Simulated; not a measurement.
# Sn6Ir8Zn2, a composed functional: a self-consistent calculation at fixed positions

Program: an electronic-structure code (development build), plane waves with its own PAW datasets. The cell is disordered. It was generated, and needn't be a real material.

## Input

Lengths are in Å, energies in eV and positions fractional. Keys for the starting density, mixing and convergence are left out.

```yaml
crystal:
  lattice:
    - [7.365329, 0.394691, 0.326173]
    - [0.684749, 7.218373, -1.054218]
    - [1.023392, 1.122314, 6.200278]
  atoms:
    - { symbol: Sn, position: [0.572554, 0.404773, 0.043407] }
    - { symbol: Sn, position: [0.337649, 0.512506, 0.751083] }
    - { symbol: Ir, position: [0.465198, 0.69331, 0.337088] }
    - { symbol: Ir, position: [0.099604, 0.014259, 0.445372] }
    - { symbol: Sn, position: [0.088665, 0.631908, 0.463727] }
    - { symbol: Sn, position: [0.53806, 0.058629, 0.897316] }
    - { symbol: Ir, position: [0.7133, 0.575437, 0.614182] }
    - { symbol: Ir, position: [0.831687, 0.85899, 0.25964] }
    - { symbol: Ir, position: [0.92228, 0.520829, 0.030092] }
    - { symbol: Ir, position: [0.163377, 0.116833, 0.861887] }
    - { symbol: Zn, position: [0.839344, 0.230627, 0.73909] }
    - { symbol: Ir, position: [0.476282, 0.074716, 0.367319] }
    - { symbol: Ir, position: [0.797843, 0.248212, 0.329225] }
    - { symbol: Sn, position: [0.210693, 0.323335, 0.20353] }
    - { symbol: Sn, position: [0.892948, 0.856113, 0.808045] }
    - { symbol: Zn, position: [0.19059, 0.775033, 0.044667] }
kpoints:
  mp_grid: { grid: [3, 3, 3], shift: [0.0, 0.0, 0.5] }
magnetization:
  spin_polarized: false
scf:
  occupations: { method: fermi_dirac }
  lower_state_search: "off"
hamiltonian:
  pseudopotentials: { kind: paw }
  xc: { exchange: r2scan, correlation: pbe }
basis:
  ecutwfc: 500
```

## Result

- Free energy: -138442.4772 eV per cell, -8652.6548 eV per atom (its zero depends on the PAW datasets)
- Energy extrapolated to zero smearing: -138442.2394 eV per cell
- Valence electrons: 244
- k-points at the start of the run: 14
- Spin: not polarised

Electrons near each atom are the smooth valence density's integral over a sphere (radii in Å: Sn 1.40, Ir 1.40, Zn 1.40). The spheres may overlap, only waves up to 11 Å⁻¹ are summed, and the values aren't ionic charges.

| Atom | Electrons |
|---|---|
| Sn 1 | 12.41 |
| Sn 2 | 12.20 |
| Ir 3 | 15.69 |
| Ir 4 | 15.79 |
| Sn 5 | 12.35 |
| Sn 6 | 12.23 |
| Ir 7 | 15.73 |
| Ir 8 | 15.74 |
| Ir 9 | 15.77 |
| Ir 10 | 15.71 |
| Zn 11 | 11.38 |
| Ir 12 | 15.68 |
| Ir 13 | 15.71 |
| Sn 14 | 12.35 |
| Sn 15 | 12.32 |
| Zn 16 | 11.23 |

Long-wave Fourier components of the smooth valence density, as its integral over the cell times exp(-iG·r), in electrons:

| h k l | d, Å | Re | Im |
|---|---|---|---|
| 0 1 0 | 7.254 | 1.85 | -1.45 |
| 1 0 0 | 7.151 | 15.9 | 8.49 |
| 0 0 1 | 6.237 | 0.20 | -17.5 |
| 1 1 0 | 5.468 | 9.07 | -0.27 |
| 1 0 1 | 5.274 | 0.06 | 0.99 |
| 1 -1 0 | 4.786 | 4.96 | -15.4 |
| 0 1 1 | 4.775 | -2.66 | -15.4 |
| 0 1 -1 | 4.684 | -12.4 | -5.68 |
| 1 1 1 | 4.518 | -6.16 | 18.5 |
| 1 0 -1 | 4.280 | 4.14 | -12.3 |
| 1 -1 1 | 4.052 | 2.98 | 2.47 |
| 1 1 -1 | 3.798 | -14.5 | 4.74 |
| 0 2 0 | 3.627 | 8.06 | -23.3 |
| 1 -1 -1 | 3.585 | -8.46 | -21.9 |

This state isn't known to be the ground state.
